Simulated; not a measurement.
# Hg2La2Cd2Se6, a composed functional: a self-consistent calculation at fixed positions

Program: an electronic-structure code (development build), plane waves with its own PAW datasets. The cell is a known structure type with other elements put in, then strained and with its atoms displaced. It was generated, and needn't be a real material.

## Input

Lengths are in Å, energies in eV and positions fractional. Keys for the starting density, mixing and convergence are left out.

```yaml
crystal:
  lattice:
    - [4.258483, -0.003935, 0.001106]
    - [2.136273, -7.609522, -0.000218]
    - [-0.002866, -0.001118, -11.050948]
  atoms:
    - { symbol: Hg, position: [0.464372, 0.082489, 0.744153] }
    - { symbol: Hg, position: [0.556273, 0.908746, 0.269529] }
    - { symbol: La, position: [0.949676, 0.011351, 0.017995] }
    - { symbol: La, position: [0.038502, 0.976138, 0.501412] }
    - { symbol: Cd, position: [0.738663, 0.525698, 0.731333] }
    - { symbol: Cd, position: [0.266348, 0.469414, 0.259185] }
    - { symbol: Se, position: [0.371906, 0.278767, 0.938881] }
    - { symbol: Se, position: [0.651328, 0.725667, 0.459459] }
    - { symbol: Se, position: [0.674133, 0.727523, 0.061057] }
    - { symbol: Se, position: [0.40753, 0.258428, 0.562618] }
    - { symbol: Se, position: [0.01669, 0.840777, 0.726491] }
    - { symbol: Se, position: [0.982147, 0.144181, 0.268225] }
kpoints:
  mp_grid: { grid: [5, 3, 2], shift: [0.0, 0.5, 0.5] }
magnetization:
  spin_polarized: false
scf:
  occupations: { method: fermi_dirac }
  lower_state_search: "off"
hamiltonian:
  pseudopotentials: { kind: paw }
  xc: { exchange: r2scan, correlation: pbe }
basis:
  ecutwfc: 500
```

## Result

- Free energy: -89591.4927 eV per cell, -7465.9577 eV per atom (its zero depends on the PAW datasets)
- Energy extrapolated to zero smearing: -89591.4122 eV per cell
- Valence electrons: 198
- k-points at the start of the run: 15
- Spin: not polarised

Electrons near each atom are the smooth valence density's integral over a sphere (radii in Å: Hg 1.40, La 1.40, Cd 1.40, Se 1.40). The spheres may overlap, only waves up to 11 Å⁻¹ are summed, and the values aren't ionic charges.

| Atom | Electrons |
|---|---|
| Hg 1 | 18.71 |
| Hg 2 | 18.67 |
| La 3 | 8.12 |
| La 4 | 8.26 |
| Cd 5 | 18.38 |
| Cd 6 | 18.45 |
| Se 7 | 15.04 |
| Se 8 | 15.16 |
| Se 9 | 15.01 |
| Se 10 | 15.11 |
| Se 11 | 15.12 |
| Se 12 | 15.11 |

Long-wave Fourier components of the smooth valence density, as its integral over the cell times exp(-iG·r), in electrons:

| h k l | d, Å | Re | Im |
|---|---|---|---|
| 0 0 1 | 11.051 | -11.1 | 0.96 |
| 0 1 0 | 7.607 | 22.2 | 1.78 |
| 0 1 1 | 6.267 | 5.40 | -5.00 |
| 0 1 -1 | 6.266 | -11.4 | -2.39 |
| 0 0 2 | 5.526 | -37.0 | -5.05 |
| 0 1 2 | 4.471 | 3.87 | 3.65 |
| 0 1 -2 | 4.470 | -8.75 | 0.78 |
| 1 1 0 | 4.103 | -37.3 | 8.10 |
| 1 0 0 | 4.099 | -27.9 | 8.01 |
| 1 1 -1 | 3.847 | 6.64 | 4.23 |
| 1 1 1 | 3.846 | -9.89 | 3.35 |
| 1 0 -1 | 3.844 | 8.77 | 4.19 |
| 1 0 1 | 3.842 | -4.18 | -3.87 |
| 0 2 0 | 3.804 | -3.19 | 0.28 |

This state isn't known to be the ground state.
